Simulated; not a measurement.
# Ga14Rb2, LDA: a self-consistent calculation at fixed positions

Program: an electronic-structure code (development build), plane waves with its own PAW datasets. The cell is a known structure type with other elements put in, at an estimated volume, with no exact symmetry. It was generated, and needn't be a real material.

## Input

Lengths are in Å, energies in eV and positions fractional. Keys for the starting density, mixing and convergence are left out.

```yaml
crystal:
  lattice:
    - [5.87978355, 3.38910798, 0.02704614]
    - [5.86372643, -3.3613074, -0.00295285]
    - [-1.97764055, -3.42308398, -9.76877665]
  atoms:
    - { symbol: Ga, position: [0.742964, 0.172298, 0.548824] }
    - { symbol: Ga, position: [0.267692, 0.822836, 0.418604] }
    - { symbol: Ga, position: [0.581133, 0.466349, 0.157563] }
    - { symbol: Ga, position: [0.398607, 0.565825, 0.876464] }
    - { symbol: Ga, position: [0.448916, 0.239174, 0.262506] }
    - { symbol: Ga, position: [0.537563, 0.761024, 0.740104] }
    - { symbol: Ga, position: [0.489047, 0.265064, 0.745413] }
    - { symbol: Ga, position: [0.071928, 0.250554, 0.270825] }
    - { symbol: Ga, position: [0.437247, 0.796086, 0.256123] }
    - { symbol: Ga, position: [0.986133, 0.742527, 0.735046] }
    - { symbol: Rb, position: [0.016422, 0.21831, 0.912947] }
    - { symbol: Rb, position: [0.874474, 0.812681, 0.094471] }
    - { symbol: Ga, position: [0.83513, 0.830642, 0.438885] }
    - { symbol: Ga, position: [0.777201, 0.570516, 0.569738] }
    - { symbol: Ga, position: [0.130634, 0.17912, 0.556232] }
    - { symbol: Ga, position: [0.24264, 0.441023, 0.441075] }
kpoints:
  mp_grid: { grid: [4, 3, 2], shift: [0.5, 0.5, 0.0] }
magnetization:
  spin_polarized: false
scf:
  occupations: { method: fermi_dirac }
  lower_state_search: "off"
hamiltonian:
  pseudopotentials: { kind: paw }
  xc: lda
basis:
  ecutwfc: 420
```

## Result

- Free energy: -58238.8192 eV per cell, -3639.9262 eV per atom (its zero depends on the PAW datasets)
- Energy extrapolated to zero smearing: -58238.7582 eV per cell
- Valence electrons: 200
- k-points at the start of the run: 12
- Spin: not polarised

Electrons near each atom are the smooth valence density's integral over a sphere (radii in Å: Ga 1.40, Rb 1.40). The spheres may overlap, only waves up to 11 Å⁻¹ are summed, and the values aren't ionic charges.

| Atom | Electrons |
|---|---|
| Ga 1 | 12.00 |
| Ga 2 | 12.05 |
| Ga 3 | 12.03 |
| Ga 4 | 12.13 |
| Ga 5 | 12.00 |
| Ga 6 | 11.84 |
| Ga 7 | 11.84 |
| Ga 8 | 12.05 |
| Ga 9 | 12.11 |
| Ga 10 | 11.97 |
| Rb 11 | 7.47 |
| Rb 12 | 7.43 |
| Ga 13 | 12.06 |
| Ga 14 | 12.09 |
| Ga 15 | 12.01 |
| Ga 16 | 12.09 |

Long-wave Fourier components of the smooth valence density, as the integral over the cell of the density times exp(-iG·r), in electrons:

| h k l | d, Å | Re | Im |
|---|---|---|---|
| 0 0 1 | 9.749 | -44.8 | -3.85 |
| 1 0 -1 | 5.760 | -1.15 | -3.70 |
| 1 1 0 | 5.753 | 5.71 | -0.58 |
| 0 1 0 | 5.721 | -14.8 | 1.98 |
| 1 1 -1 | 5.455 | 25.5 | -2.80 |
| 0 1 1 | 5.435 | -20.1 | -2.78 |
| 1 0 0 | 5.425 | -15.7 | -5.81 |
| 0 0 2 | 4.875 | -18.2 | 4.59 |
| 1 0 -2 | 4.596 | 1.70 | 12.7 |
| 1 1 1 | 4.571 | 4.91 | 0.69 |
| 0 1 -1 | 4.550 | -0.67 | 7.39 |
| 1 1 -2 | 4.151 | 15.5 | -3.53 |
| 0 1 2 | 4.146 | -7.60 | -1.10 |
| 1 0 1 | 4.122 | -29.2 | 4.28 |

This state isn't known to be the ground state.
